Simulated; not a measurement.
# Tm2As4Cu2, PBE: a self-consistent calculation at fixed positions

Program: an electronic-structure code (development build), plane waves with its own PAW datasets. The cell is disordered. It was generated, and needn't be a real material.

## Input

Lengths are in Å, energies in eV and positions fractional. Keys for the starting density, mixing and convergence are left out.

```yaml
crystal:
  lattice:
    - [5.332215, 0.330083, -0.461767]
    - [0.057589, 5.492523, -0.136058]
    - [-1.098764, 1.602915, 5.044636]
  atoms:
    - { symbol: Tm, position: [0.810098, 0.074508, 0.386739] }
    - { symbol: Tm, position: [0.165918, 0.043775, 0.993982] }
    - { symbol: As, position: [0.44941, 0.561971, 0.086684] }
    - { symbol: As, position: [0.903737, 0.5879, 0.193473] }
    - { symbol: As, position: [0.577846, 0.904875, 0.796971] }
    - { symbol: As, position: [0.579292, 0.634013, 0.51311] }
    - { symbol: Cu, position: [0.299377, 0.267453, 0.427173] }
    - { symbol: Cu, position: [0.170179, 0.600752, 0.63366] }
kpoints:
  mp_grid: { grid: [4, 4, 4], shift: [0.5, 0.0, 0.5] }
magnetization:
  spin_polarized: false
scf:
  occupations: { method: fermi_dirac }
  lower_state_search: "off"
hamiltonian:
  pseudopotentials: { kind: paw }
  xc: pbe
basis:
  ecutwfc: 420
```

## Result

- Free energy: -58497.0189 eV per cell, -7312.1274 eV per atom (its zero depends on the PAW datasets)
- Energy extrapolated to zero smearing: -58496.6732 eV per cell
- Valence electrons: 144
- k-points at the start of the run: 32
- Spin: not polarised

Electrons near each atom are the smooth valence density's integral over a sphere (radii in Å: Tm 1.40, As 1.40, Cu 1.40). The spheres may overlap, only waves up to 11 Å⁻¹ are summed, and the values aren't ionic charges.

| Atom | Electrons |
|---|---|
| Tm 1 | 21.05 |
| Tm 2 | 20.98 |
| As 3 | 14.58 |
| As 4 | 14.38 |
| As 5 | 14.43 |
| As 6 | 14.32 |
| Cu 7 | 18.81 |
| Cu 8 | 18.66 |

Long-wave Fourier components of the smooth valence density, as its integral over the cell times exp(-iG·r), in electrons:

| h k l | d, Å | Re | Im |
|---|---|---|---|
| 0 1 0 | 5.223 | 0.16 | 7.30 |
| 1 0 0 | 5.108 | -4.07 | -14.7 |
| 0 0 1 | 4.970 | -15.7 | -12.1 |
| 0 1 1 | 4.309 | -5.16 | 13.7 |
| 1 0 -1 | 4.245 | -9.75 | 0.08 |
| 1 1 0 | 3.977 | -3.62 | 3.03 |
| 1 -1 -1 | 3.522 | 13.0 | -4.80 |
| 1 -1 0 | 3.395 | 20.7 | 18.8 |
| 0 1 -1 | 3.155 | 29.0 | 4.04 |
| 1 0 1 | 3.129 | 16.4 | -16.9 |
| 1 1 -1 | 3.106 | 5.43 | -24.4 |
| 1 1 1 | 3.105 | 5.89 | -35.5 |
| 0 2 1 | 2.668 | 9.40 | 10.4 |
| 0 2 0 | 2.611 | 24.6 | -44.1 |

This state isn't known to be the ground state.
